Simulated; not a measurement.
# F6TlCs3, a composed functional: a self-consistent calculation at fixed positions

Program: an electronic-structure code (development build), plane waves with its own PAW datasets. The cell matches entry 1529658 of the Crystallography Open Database, at 0.978 times its volume per atom.

## Input

Lengths are in Å, energies in eV and positions fractional. Keys for the starting density, mixing and convergence are left out.

```yaml
crystal:
  lattice:
    - [-3.36932622, 3.36932622, 4.78355003]
    - [3.36932622, -3.36932622, 4.78355003]
    - [3.36932622, 3.36932622, -4.78355003]
  atoms:
    - { symbol: F, position: [0.0, 0.29, 0.29] }
    - { symbol: F, position: [0.29, 0.0, 0.29] }
    - { symbol: F, position: [0.0, 0.71, 0.71] }
    - { symbol: F, position: [0.71, 0.0, 0.71] }
    - { symbol: Tl, position: [0.0, 0.0, 0.0] }
    - { symbol: F, position: [0.21, 0.21, 0.0] }
    - { symbol: F, position: [0.79, 0.79, 0.0] }
    - { symbol: Cs, position: [0.5, 0.5, 0.0] }
    - { symbol: Cs, position: [0.75, 0.25, 0.5] }
    - { symbol: Cs, position: [0.25, 0.75, 0.5] }
kpoints:
  mp_grid: { grid: [3, 3, 4], shift: [0.5, 0.5, 0.5] }
magnetization:
  spin_polarized: false
scf:
  occupations: { method: fermi_dirac, width: 0.0107 }
  lower_state_search: "off"
hamiltonian:
  pseudopotentials: { kind: paw }
  xc: { exchange: { rpbe: 0.22, rpw86: 0.78 }, correlation: pbe }
basis:
  ecutwfc: 420
```

## Result

- Free energy: -33547.9338 eV per cell, -3354.7934 eV per atom (its zero depends on the PAW datasets)
- Energy extrapolated to zero smearing: -33547.9338 eV per cell
- Valence electrons: 82
- k-points at the start of the run: 12
- Spin: not polarised

Electrons near each atom are the smooth valence density's integral over a sphere (radii in Å: F 0.96, Tl 1.40, Cs 1.40). The spheres may overlap, only waves up to 11 Å⁻¹ are summed, and the values aren't ionic charges.

| Atom | Electrons |
|---|---|
| F 1 | 6.78 |
| F 2 | 6.78 |
| F 3 | 6.78 |
| F 4 | 6.78 |
| Tl 5 | 12.26 |
| F 6 | 6.75 |
| F 7 | 6.75 |
| Cs 8 | 6.68 |
| Cs 9 | 6.71 |
| Cs 10 | 6.71 |

Long-wave Fourier components of the smooth valence density, as its integral over the cell times exp(-iG·r), in electrons:

| h k l | d, Å | Re | Im |
|---|---|---|---|
| 0 1 0 | 5.509 | 17.4 | 0.00 |
| 0 1 -1 | 5.509 | 17.4 | 0.00 |
| 1 0 0 | 5.509 | 17.4 | 0.00 |
| 1 0 -1 | 5.509 | 17.4 | 0.00 |
| 1 1 -1 | 4.784 | 18.6 | 0.00 |
| 0 0 1 | 4.765 | 10.5 | 0.00 |
| 1 -1 0 | 4.765 | 10.5 | 0.00 |
| 0 2 -1 | 3.376 | 2.60 | 0.00 |
| 1 1 0 | 3.376 | 2.60 | 0.00 |
| 1 1 -2 | 3.376 | 2.60 | 0.00 |
| 2 0 -1 | 3.376 | 2.60 | 0.00 |
| 1 -1 1 | 3.369 | 32.1 | 0.00 |
| 1 -1 -1 | 3.369 | 32.1 | 0.00 |
| 1 2 -2 | 2.882 | 4.60 | 0.00 |

This state isn't known to be the ground state.
